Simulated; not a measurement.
# Mn4Ge4Tm4, a composed functional +U: a self-consistent calculation at fixed positions

Program: an electronic-structure code (development build), plane waves with its own PAW datasets. The cell is strained, with displaced atoms. It was generated, and needn't be a real material.

## Input

Lengths are in Å, energies in eV and positions fractional. Keys for the starting density, mixing and convergence are left out.

```yaml
crystal:
  lattice:
    - [7.130154, 0.006877, 0.006232]
    - [0.004014, 4.147437, 0.002411]
    - [0.007234, 0.004794, 8.28145]
  atoms:
    - { symbol: Mn, position: [0.192558, 0.2078, 0.080932] }
    - { symbol: Mn, position: [0.344345, 0.801905, 0.536459] }
    - { symbol: Mn, position: [0.649674, 0.233464, 0.422558] }
    - { symbol: Mn, position: [0.834024, 0.745179, 0.945532] }
    - { symbol: Ge, position: [0.230272, 0.194163, 0.357503] }
    - { symbol: Ge, position: [0.243491, 0.675098, 0.870002] }
    - { symbol: Ge, position: [0.767321, 0.245041, 0.123229] }
    - { symbol: Ge, position: [0.691723, 0.777145, 0.606124] }
    - { symbol: Tm, position: [0.030831, 0.272088, 0.67125] }
    - { symbol: Tm, position: [0.51478, 0.713927, 0.184016] }
    - { symbol: Tm, position: [0.537269, 0.224936, 0.797108] }
    - { symbol: Tm, position: [0.012476, 0.762836, 0.365867] }
kpoints:
  mp_grid: { grid: [3, 4, 2], shift: [0.5, 0.5, 0.0] }
magnetization:
  spin_polarized: false
scf:
  occupations: { method: fermi_dirac }
hamiltonian:
  pseudopotentials: { kind: paw }
  xc: { exchange: r2scan, correlation: pbe }
  hubbard:
    projectors: all-electron-ortho-atomic
    sites: [{ species: Mn, l: d, u_eff: 4.6 }]
basis:
  ecutwfc: 500
```

## Result

- Free energy: -84485.9651 eV per cell, -7040.4971 eV per atom (its zero depends on the PAW datasets)
- Energy extrapolated to zero smearing: -84485.3479 eV per cell
- Valence electrons: 208
- k-points at the start of the run: 12
- Spin: not polarised

Electrons near each atom are the smooth valence density's integral over a sphere (radii in Å: Mn 1.40, Ge 1.40, Tm 1.40). The spheres may overlap, only waves up to 11 Å⁻¹ are summed, and the values aren't ionic charges.

| Atom | Electrons |
|---|---|
| Mn 1 | 14.21 |
| Mn 2 | 14.41 |
| Mn 3 | 14.28 |
| Mn 4 | 14.16 |
| Ge 5 | 13.53 |
| Ge 6 | 13.04 |
| Ge 7 | 13.14 |
| Ge 8 | 13.23 |
| Tm 9 | 20.85 |
| Tm 10 | 20.90 |
| Tm 11 | 20.90 |
| Tm 12 | 21.04 |

Eigenvalues of the Hubbard occupation matrices (for one spin):

- Mn 1 3d: 0.04 0.05 0.88 0.90 0.96
- Mn 2 3d: 0.05 0.09 0.88 0.92 0.93
- Mn 3 3d: 0.05 0.06 0.88 0.92 0.94
- Mn 4 3d: 0.04 0.05 0.90 0.92 0.94

Long-wave Fourier components of the smooth valence density, as its integral over the cell times exp(-iG·r), in electrons:

| h k l | d, Å | Re | Im |
|---|---|---|---|
| 0 0 1 | 8.281 | -10.4 | -3.55 |
| 1 0 0 | 7.130 | -4.97 | -1.00 |
| 1 0 1 | 5.408 | -10.1 | 4.54 |
| 1 0 -1 | 5.399 | -6.02 | 5.73 |
| 0 1 0 | 4.147 | 6.73 | -0.84 |
| 0 0 2 | 4.141 | -6.41 | 1.67 |
| 0 1 1 | 3.710 | 3.91 | -8.04 |
| 0 1 -1 | 3.707 | -23.8 | -0.07 |
| 1 1 0 | 3.588 | -3.13 | -4.44 |
| 1 0 2 | 3.583 | 21.9 | 9.95 |
| 1 -1 0 | 3.582 | -0.69 | 1.71 |
| 1 0 -2 | 3.578 | -1.59 | -6.21 |
| 2 0 0 | 3.565 | 3.75 | -26.6 |
| 1 1 1 | 3.295 | -12.6 | -5.06 |

This state isn't known to be the ground state.
